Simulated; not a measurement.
# MnO3Ba, PBE with spin-orbit coupling: a self-consistent calculation at fixed positions

Program: an electronic-structure code (development build), plane waves with its own PAW datasets. The cell is a known structure type with other elements put in, then strained and with its atoms displaced. It was generated, and needn't be a real material.

## Input

Lengths are in Å, energies in eV and positions fractional. Keys for the starting density, mixing and convergence are left out.

```yaml
crystal:
  lattice:
    - [4.187947, -0.053431, -0.040693]
    - [-0.053431, 4.229944, -0.016885]
    - [-0.040693, -0.016885, 4.005477]
  atoms:
    - { symbol: Mn, position: [0.490339, 0.497895, 0.50383], spin: 4.5, spin_axis: [-0.24968, 0.41601, -0.87441] }
    - { symbol: O, position: [0.506413, 0.499318, 0.989445] }
    - { symbol: O, position: [0.003868, 0.496016, 0.495173] }
    - { symbol: O, position: [0.487659, 0.999721, 0.511616] }
    - { symbol: Ba, position: [0.991796, 0.003191, 0.008712] }
kpoints:
  mp_grid: { grid: [4, 4, 5], shift: [0.0, 0.5, 0.5] }
magnetization:
  noncollinear: true
  spin_orbit: true
scf:
  occupations: { method: fermi_dirac }
hamiltonian:
  pseudopotentials: { kind: paw_fr }
  xc: pbe
basis:
  ecutwfc: 420
```

## Result

- Free energy: -11558.3642 eV per cell, -2311.6728 eV per atom (its zero depends on the PAW datasets)
- Energy extrapolated to zero smearing: -11558.3207 eV per cell
- Valence electrons: 43
- k-points at the start of the run: 80
- Spin: spinor wavefunctions
- Total spin moment of the cell: about (0.8, 2.9, -0.5) μB

Electrons near each atom are the smooth valence density's integral over a sphere (radii in Å: Mn 1.40, O 0.95, Ba 1.40). The spheres may overlap, only waves up to 11 Å⁻¹ are summed, and the values aren't ionic charges. The spin moments are the program's own, under a smooth weight round each atom that overlaps its neighbours', so an atom can show some of a neighbour's spin and they needn't add up to the total.

| Atom | Electrons | Spin moment (x, y, z), μB |
|---|---|---|
| Mn 1 | 14.53 | 0.73, 2.72, -0.49 |
| O 2 | 5.58 | 0.05, 0.20, -0.04 |
| O 3 | 5.56 | 0.03, 0.13, -0.02 |
| O 4 | 5.55 | 0.03, 0.10, -0.02 |
| Ba 5 | 7.38 | 0.00, 0.00, 0.00 |

Long-wave Fourier components of the smooth valence density, as the integral over the cell of the density times exp(-iG·r), in electrons:

| h k l | d, Å | Re | Im |
|---|---|---|---|
| 0 1 0 | 4.229 | -11.6 | -0.42 |
| 1 0 0 | 4.186 | -11.6 | -0.77 |
| 0 0 1 | 4.005 | -11.6 | 0.57 |
| 1 -1 0 | 3.014 | 9.12 | 0.42 |
| 1 1 0 | 2.938 | 8.87 | 0.34 |
| 1 0 -1 | 2.923 | 8.79 | 2.59 |
| 0 1 -1 | 2.920 | 8.87 | 0.42 |
| 0 1 1 | 2.895 | 8.78 | -0.11 |
| 1 0 1 | 2.865 | 8.67 | 0.23 |
| 1 -1 -1 | 2.418 | 4.46 | -0.55 |
| 1 -1 1 | 2.398 | 4.44 | -0.15 |
| 1 1 -1 | 2.392 | 4.37 | -0.63 |
| 1 1 1 | 2.346 | 4.19 | -0.23 |
| 0 2 0 | 2.114 | 18.8 | 0.36 |

This state isn't known to be the ground state.
